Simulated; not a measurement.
# Sn4F10O2, revPBE: a self-consistent calculation at fixed positions

Program: an electronic-structure code (development build), plane waves with its own PAW datasets. The cell is a known structure type with other elements put in, at an estimated volume, with no exact symmetry. It was generated, and needn't be a real material.

## Input

Lengths are in Å, energies in eV and positions fractional. Keys for the starting density, mixing and convergence are left out.

```yaml
crystal:
  lattice:
    - [4.56206361, 3.16144197, 0.1007982]
    - [4.45276475, -3.01073053, 0.06418478]
    - [-1.03201748, -3.14130434, -7.21992409]
  atoms:
    - { symbol: Sn, position: [0.683823, 0.03611, 0.668083] }
    - { symbol: Sn, position: [0.297102, 0.968951, 0.337005] }
    - { symbol: Sn, position: [0.998628, 0.510186, 0.509234] }
    - { symbol: Sn, position: [0.506736, 0.493798, 0.002884] }
    - { symbol: F, position: [0.77933, 0.270733, 0.507387] }
    - { symbol: F, position: [0.212738, 0.728986, 0.489041] }
    - { symbol: F, position: [0.142552, 0.393872, 0.755412] }
    - { symbol: F, position: [0.833388, 0.605593, 0.23726] }
    - { symbol: F, position: [0.120043, 0.872745, 0.800311] }
    - { symbol: F, position: [0.327606, 0.708118, 0.190082] }
    - { symbol: F, position: [0.937228, 0.106218, 0.196888] }
    - { symbol: F, position: [0.639549, 0.291278, 0.783075] }
    - { symbol: F, position: [0.654005, 0.811665, 0.85844] }
    - { symbol: F, position: [0.337124, 0.221292, 0.147952] }
    - { symbol: O, position: [0.698825, 0.77999, 0.512841] }
    - { symbol: O, position: [0.289185, 0.207646, 0.502137] }
kpoints:
  mp_grid: { grid: [4, 4, 3], shift: [0.0, 0.0, 0.0] }
magnetization:
  spin_polarized: false
scf:
  occupations: { method: fermi_dirac, width: 0.1241 }
  lower_state_search: "off"
hamiltonian:
  pseudopotentials: { kind: paw }
  xc: revpbe
basis:
  ecutwfc: 420
```

## Result

- Free energy: -33353.9503 eV per cell, -2084.6219 eV per atom (its zero depends on the PAW datasets)
- Energy extrapolated to zero smearing: -33353.9503 eV per cell
- Valence electrons: 138
- k-points at the start of the run: 26
- Spin: not polarised

Electrons near each atom are the smooth valence density's integral over a sphere (radii in Å: Sn 1.40, F 0.96, O 0.95). The spheres may overlap, only waves up to 11 Å⁻¹ are summed, and the values aren't ionic charges.

| Atom | Electrons |
|---|---|
| Sn 1 | 13.75 |
| Sn 2 | 13.75 |
| Sn 3 | 13.97 |
| Sn 4 | 12.00 |
| F 5 | 6.80 |
| F 6 | 6.84 |
| F 7 | 6.86 |
| F 8 | 6.77 |
| F 9 | 6.74 |
| F 10 | 6.80 |
| F 11 | 6.91 |
| F 12 | 6.92 |
| F 13 | 6.76 |
| F 14 | 6.73 |
| O 15 | 6.04 |
| O 16 | 6.03 |

Long-wave Fourier components of the smooth valence density, as its integral over the cell times exp(-iG·r), in electrons:

| h k l | d, Å | Re | Im |
|---|---|---|---|
| 0 0 1 | 7.182 | -19.8 | 1.27 |
| 1 0 -1 | 5.005 | 0.10 | 1.80 |
| 0 1 0 | 4.835 | -0.07 | 0.23 |
| 1 0 0 | 4.705 | -4.10 | -2.27 |
| 0 1 1 | 4.610 | -1.55 | 0.50 |
| 1 1 0 | 4.454 | -1.55 | -0.30 |
| 1 1 -1 | 4.073 | 42.1 | 2.54 |
| 1 0 -2 | 3.690 | -11.7 | 1.87 |
| 0 1 -1 | 3.598 | -11.8 | 0.05 |
| 0 0 2 | 3.591 | -2.98 | -4.06 |
| 1 1 1 | 3.551 | -3.77 | -2.00 |
| 1 0 1 | 3.349 | -32.6 | -2.36 |
| 0 1 2 | 3.332 | -33.2 | 4.39 |
| 1 -1 -1 | 3.085 | 39.0 | 6.19 |

This state isn't known to be the ground state.
